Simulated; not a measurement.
# F6KYCs2, PBE: a self-consistent calculation at fixed positions

Program: an electronic-structure code (development build), plane waves with its own PAW datasets. The cell is a slab in vacuum. It was generated, and needn't be a real material.

## Input

Lengths are in Å, energies in eV and positions fractional. Keys for the starting density, mixing and convergence are left out.

```yaml
crystal:
  lattice:
    - [6.707338, 0.0, 0.0]
    - [3.308963, 5.891935, 0.0]
    - [0.0, 0.0, 16.928083]
  atoms:
    - { symbol: F, position: [0.510015, 0.060222, 0.272868] }
    - { symbol: F, position: [0.363695, 0.364306, 0.129408] }
    - { symbol: F, position: [0.927727, 0.34911, 0.127018] }
    - { symbol: F, position: [0.060465, 0.061984, 0.274374] }
    - { symbol: F, position: [0.06048, 0.509933, 0.277036] }
    - { symbol: F, position: [0.35504, 0.903508, 0.126076] }
    - { symbol: K, position: [0.538469, 0.543418, 0.039079] }
    - { symbol: "Y", position: [0.205241, 0.219214, 0.20234] }
    - { symbol: Cs, position: [0.539897, 0.543157, 0.278203] }
    - { symbol: Cs, position: [0.878522, 0.870946, 0.119829] }
kpoints:
  mp_grid: { grid: [3, 3, 1], shift: [0.5, 0.0, 0.0] }
magnetization:
  spin_polarized: false
scf:
  occupations: { method: fermi_dirac }
  lower_state_search: "off"
hamiltonian:
  pseudopotentials: { kind: paw }
  xc: pbe
basis:
  ecutwfc: 420
```

## Result

- Free energy: -21592.6426 eV per cell, -2159.2643 eV per atom (its zero depends on the PAW datasets)
- Energy extrapolated to zero smearing: -21592.6426 eV per cell
- Valence electrons: 80
- k-points at the start of the run: 5
- Spin: not polarised

Electrons near each atom are the smooth valence density's integral over a sphere (radii in Å: F 0.96, K 1.40, Y 1.40, Cs 1.40). The spheres may overlap, only waves up to 11 Å⁻¹ are summed, and the values aren't ionic charges.

| Atom | Electrons |
|---|---|
| F 1 | 6.69 |
| F 2 | 6.71 |
| F 3 | 6.73 |
| F 4 | 6.69 |
| F 5 | 6.69 |
| F 6 | 6.69 |
| K 7 | 7.82 |
| Y 8 | 9.23 |
| Cs 9 | 6.67 |
| Cs 10 | 6.66 |

Long-wave Fourier components of the smooth valence density, as its integral over the cell times exp(-iG·r), in electrons:

| h k l | d, Å | Re | Im |
|---|---|---|---|
| 0 0 1 | 16.928 | 27.4 | -62.8 |
| 0 0 2 | 8.464 | -28.1 | -28.6 |
| 0 1 0 | 5.892 | -4.08 | -11.4 |
| 1 0 0 | 5.848 | -2.93 | -12.5 |
| 1 1 0 | 5.810 | -5.56 | -9.88 |
| 0 0 3 | 5.643 | -7.69 | 5.13 |
| 0 1 1 | 5.564 | -16.7 | -2.05 |
| 0 1 -1 | 5.564 | 7.27 | -0.92 |
| 1 0 1 | 5.528 | -17.2 | -3.85 |
| 1 0 -1 | 5.528 | 8.00 | -0.77 |
| 1 1 1 | 5.495 | -4.45 | 4.68 |
| 1 1 -1 | 5.495 | 9.28 | -13.7 |
| 0 1 2 | 4.836 | -11.9 | 12.1 |
| 0 1 -2 | 4.836 | -1.82 | 10.6 |

This state isn't known to be the ground state.
